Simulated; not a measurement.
# V3Bi3Na3, a composed functional: a self-consistent calculation at fixed positions

Program: an electronic-structure code (development build), plane waves with its own PAW datasets. The cell is a known structure type with other elements put in, at an estimated volume. It was generated, and needn't be a real material.

## Input

Lengths are in Å, energies in eV and positions fractional. Keys for the starting density, mixing and convergence are left out.

```yaml
crystal:
  lattice:
    - [3.835271, 6.642881, 0.0]
    - [-3.835271, 6.642881, 0.0]
    - [0.0, 0.0, 4.54554]
  atoms:
    - { symbol: V, position: [0.4195, 0.5805, 0.0] }
    - { symbol: V, position: [0.5805, 0.0, 0.0] }
    - { symbol: V, position: [0.0, 0.4195, 0.0] }
    - { symbol: Bi, position: [0.0, 0.0, 0.0] }
    - { symbol: Na, position: [0.241, 0.0, 0.5] }
    - { symbol: Na, position: [0.0, 0.759, 0.5] }
    - { symbol: Na, position: [0.759, 0.241, 0.5] }
    - { symbol: Bi, position: [0.6667, 0.6666, 0.5] }
    - { symbol: Bi, position: [0.3333, 0.3334, 0.5] }
kpoints:
  mp_grid: { grid: [2, 2, 2], shift: [0, 0, 0] }
magnetization:
  spin_polarized: false
scf:
  occupations: { method: fermi_dirac }
hamiltonian:
  pseudopotentials: { kind: paw }
  xc: { preset: r2scan0, exx: 0.163 }
basis:
  ecutwfc: 500
```

## Result

The hybrid ran on the mesh above. Its free energy and density were then corrected to a 3×3×4 mesh, by adding the change that an r2SCAN run showed between the two meshes.

- Free energy: -50433.0867 eV per cell, -5603.6763 eV per atom (its zero depends on the PAW datasets)
- Valence electrons: 111
- k-points at the start of the run: 6
- Spin: not polarised

Electrons near each atom are the smooth valence density's integral over a sphere (radii in Å: V 1.40, Bi 1.40, Na 1.40). The spheres may overlap, only waves up to 11 Å⁻¹ are summed, and the values aren't ionic charges.

| Atom | Electrons |
|---|---|
| V 1 | 11.52 |
| V 2 | 11.52 |
| V 3 | 11.52 |
| Bi 4 | 12.99 |
| Na 5 | 8.43 |
| Na 6 | 8.43 |
| Na 7 | 8.43 |
| Bi 8 | 12.93 |
| Bi 9 | 12.93 |

Long-wave Fourier components of the smooth valence density, as its integral over the cell times exp(-iG·r), in electrons:

| h k l | d, Å | Re | Im |
|---|---|---|---|
| 0 1 0 | 6.643 | 0.47 | 0.00 |
| 1 1 0 | 6.643 | 0.49 | 0.00 |
| 1 0 0 | 6.643 | 0.49 | 0.00 |
| 0 0 1 | 4.545 | -3.08 | 0.00 |
| 1 2 0 | 3.835 | 11.7 | 3.82 |
| 1 -1 0 | 3.835 | 11.7 | 3.82 |
| 2 1 0 | 3.835 | 11.7 | -3.82 |
| 0 1 1 | 3.751 | 4.45 | 0.00 |
| 0 1 -1 | 3.751 | 4.45 | 0.00 |
| 1 1 1 | 3.751 | 4.44 | 0.00 |
| 1 1 -1 | 3.751 | 4.44 | 0.00 |
| 1 0 1 | 3.751 | 4.44 | 0.00 |
| 1 0 -1 | 3.751 | 4.44 | 0.00 |
| 0 2 0 | 3.321 | 11.4 | 0.00 |

This state isn't known to be the ground state.
